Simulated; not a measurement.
# Sm2Si4Ni4, r2SCAN +U: a self-consistent calculation at fixed positions

Program: an electronic-structure code (development build), plane waves with its own PAW datasets. The cell is a known structure type with other elements put in, at an estimated volume. It was generated, and needn't be a real material.

## Input

Lengths are in Å, energies in eV and positions fractional. Keys for the starting density, mixing and convergence are left out.

```yaml
crystal:
  lattice:
    - [4.06459069, 4.06459069, 0.0]
    - [-4.06459069, 4.06459069, 0.0]
    - [2.03229485, 2.03229485, -4.70682679]
  atoms:
    - { symbol: Sm, position: [0.0, 0.0, 0.0], spin: 5.0 }
    - { symbol: Sm, position: [0.5, 0.5, 0.0], spin: -5.0 }
    - { symbol: Si, position: [0.375, 0.0, 0.25], spin: 0.0 }
    - { symbol: Si, position: [0.875, 0.5, 0.25], spin: 0.0 }
    - { symbol: Si, position: [0.125, 0.5, 0.75], spin: 0.0 }
    - { symbol: Si, position: [0.625, 0.0, 0.75], spin: 0.0 }
    - { symbol: Ni, position: [0.0, 0.75, 0.5], spin: 2.0 }
    - { symbol: Ni, position: [0.5, 0.25, 0.5], spin: -2.0 }
    - { symbol: Ni, position: [0.0, 0.25, 0.5], spin: 2.0 }
    - { symbol: Ni, position: [0.5, 0.75, 0.5], spin: -2.0 }
kpoints:
  mp_grid: { grid: [4, 3, 4], shift: [0.0, 0.0, 0.5] }
magnetization:
  spin_polarized: true
scf:
  occupations: { method: cold, width: 0.0262 }
hamiltonian:
  pseudopotentials: { kind: paw }
  xc: r2scan
  hubbard:
    projectors: all-electron-ortho-atomic
    sites:
      - { species: Ni, l: d, u_eff: 1.39 }
      - { species: Sm, l: f, u_eff: 4.85 }
basis:
  ecutwfc: 500
```

## Result

- Free energy: -42457.1494 eV per cell, -4245.7149 eV per atom (its zero depends on the PAW datasets)
- Energy extrapolated to zero smearing: -42457.1489 eV per cell
- Valence electrons: 120
- k-points at the start of the run: 24 (the crystal's symmetry wasn't imposed)
- Spin: collinear
- Total spin moment of the cell: about 0.0 μB

Electrons near each atom are the smooth valence density's integral over a sphere (radii in Å: Sm 1.40, Si 1.40, Ni 1.38). The spheres may overlap, only waves up to 11 Å⁻¹ are summed, and the values aren't ionic charges. The spin moments are the program's own, from other spheres that don't overlap.

| Atom | Electrons | Spin moment, μB |
|---|---|---|
| Sm 1 | 13.61 | 5.12 |
| Sm 2 | 13.61 | -5.12 |
| Si 3 | 3.66 | 0.00 |
| Si 4 | 3.66 | 0.00 |
| Si 5 | 3.66 | 0.00 |
| Si 6 | 3.66 | 0.00 |
| Ni 7 | 17.91 | 0.00 |
| Ni 8 | 17.91 | 0.00 |
| Ni 9 | 17.91 | 0.00 |
| Ni 10 | 17.91 | 0.00 |

Long-wave Fourier components of the smooth valence density, as its integral over the cell times exp(-iG·r), in electrons:

| h k l | d, Å | Re | Im |
|---|---|---|---|
| 0 0 1 | 4.707 | -39.9 | 0.00 |
| 1 1 0 | 3.732 | 15.6 | 0.00 |
| 1 -1 0 | 3.732 | 15.6 | 0.00 |
| 1 1 1 | 3.732 | 15.6 | 0.00 |
| 1 -1 1 | 3.732 | 15.6 | 0.00 |
| 0 2 0 | 2.874 | -33.5 | 0.00 |
| 2 0 1 | 2.874 | -33.5 | 0.00 |
| 1 1 -1 | 2.484 | 15.3 | 0.00 |
| 1 -1 -1 | 2.484 | 15.3 | 0.00 |
| 1 1 2 | 2.484 | 15.2 | 0.00 |
| 1 -1 2 | 2.484 | 15.2 | 0.00 |
| 2 0 0 | 2.453 | 62.5 | 0.00 |
| 0 2 1 | 2.453 | 62.4 | 0.00 |
| 0 2 -1 | 2.453 | 62.4 | 0.00 |

This state isn't known to be the ground state. An open f shell has many self-consistent states, and a run often ends in a higher one.
